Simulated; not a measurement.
# Gd3Ag3Ge3, PBE: a self-consistent calculation at fixed positions

Program: an electronic-structure code (development build), plane waves with its own PAW datasets. The cell matches entry 1509361 of the Crystallography Open Database, at 1.037 times its volume per atom.

## Input

Lengths are in Å, energies in eV and positions fractional. Keys for the starting density, mixing and convergence are left out.

```yaml
crystal:
  lattice:
    - [7.25335129, 0.0, 0.0]
    - [-3.62667565, 6.28158807, 0.0]
    - [0.0, 0.0, 4.28607122]
  atoms:
    - { symbol: Gd, position: [0.41674, 0.0, 0.0], spin: 7.0 }
    - { symbol: Gd, position: [0.58326, 0.58326, 0.0], spin: -7.0 }
    - { symbol: Gd, position: [0.0, 0.41674, 0.0], spin: 7.0 }
    - { symbol: Ag, position: [0.75131, 0.0, 0.5] }
    - { symbol: Ag, position: [0.24869, 0.24869, 0.5] }
    - { symbol: Ag, position: [0.0, 0.75131, 0.5] }
    - { symbol: Ge, position: [0.6667, 0.3333, 0.5] }
    - { symbol: Ge, position: [0.3333, 0.6667, 0.5] }
    - { symbol: Ge, position: [0.0, 0.0, 0.0] }
kpoints:
  mp_grid: { grid: [3, 3, 4], shift: [0.0, 0.0, 0.5] }
magnetization:
  spin_polarized: true
scf:
  occupations: { method: cold, width: 0.158 }
hamiltonian:
  pseudopotentials: { kind: paw }
  xc: pbe
basis:
  ecutwfc: 420
```

## Result

- Free energy: -63659.1824 eV per cell, -7073.2425 eV per atom (its zero depends on the PAW datasets)
- Energy extrapolated to zero smearing: -63659.1824 eV per cell
- Valence electrons: 153
- k-points at the start of the run: 8
- Spin: collinear
- Total spin moment of the cell: about 7.0 μB

Electrons near each atom are the smooth valence density's integral over a sphere (radii in Å: Gd 1.40, Ag 1.40, Ge 1.40). The spheres may overlap, only waves up to 11 Å⁻¹ are summed, and the values aren't ionic charges. The spin moments are the program's own, from other spheres that don't overlap.

| Atom | Electrons | Spin moment, μB |
|---|---|---|
| Gd 1 | 15.70 | 6.97 |
| Gd 2 | 15.69 | -6.98 |
| Gd 3 | 15.70 | 6.97 |
| Ag 4 | 18.06 | 0.00 |
| Ag 5 | 18.06 | 0.00 |
| Ag 6 | 18.06 | 0.00 |
| Ge 7 | 13.08 | -0.02 |
| Ge 8 | 13.08 | -0.02 |
| Ge 9 | 12.98 | -0.01 |

Long-wave Fourier components of the smooth valence density, as its integral over the cell times exp(-iG·r), in electrons:

| h k l | d, Å | Re | Im |
|---|---|---|---|
| 0 1 0 | 6.282 | 6.10 | 0.00 |
| 1 0 0 | 6.282 | 6.10 | 0.00 |
| 1 -1 0 | 6.282 | 6.09 | 0.00 |
| 0 0 1 | 4.286 | -17.8 | 0.00 |
| 1 1 0 | 3.627 | 3.46 | 5.84 |
| 1 -2 0 | 3.627 | 3.46 | 5.84 |
| 2 -1 0 | 3.627 | 3.46 | -5.84 |
| 0 1 1 | 3.540 | -1.71 | 0.00 |
| 0 1 -1 | 3.540 | -1.71 | 0.00 |
| 1 0 1 | 3.540 | -1.71 | 0.00 |
| 1 0 -1 | 3.540 | -1.71 | 0.00 |
| 1 -1 1 | 3.540 | -1.70 | 0.00 |
| 1 -1 -1 | 3.540 | -1.70 | 0.00 |
| 0 2 0 | 3.141 | 8.43 | 0.00 |

This state isn't known to be the ground state.
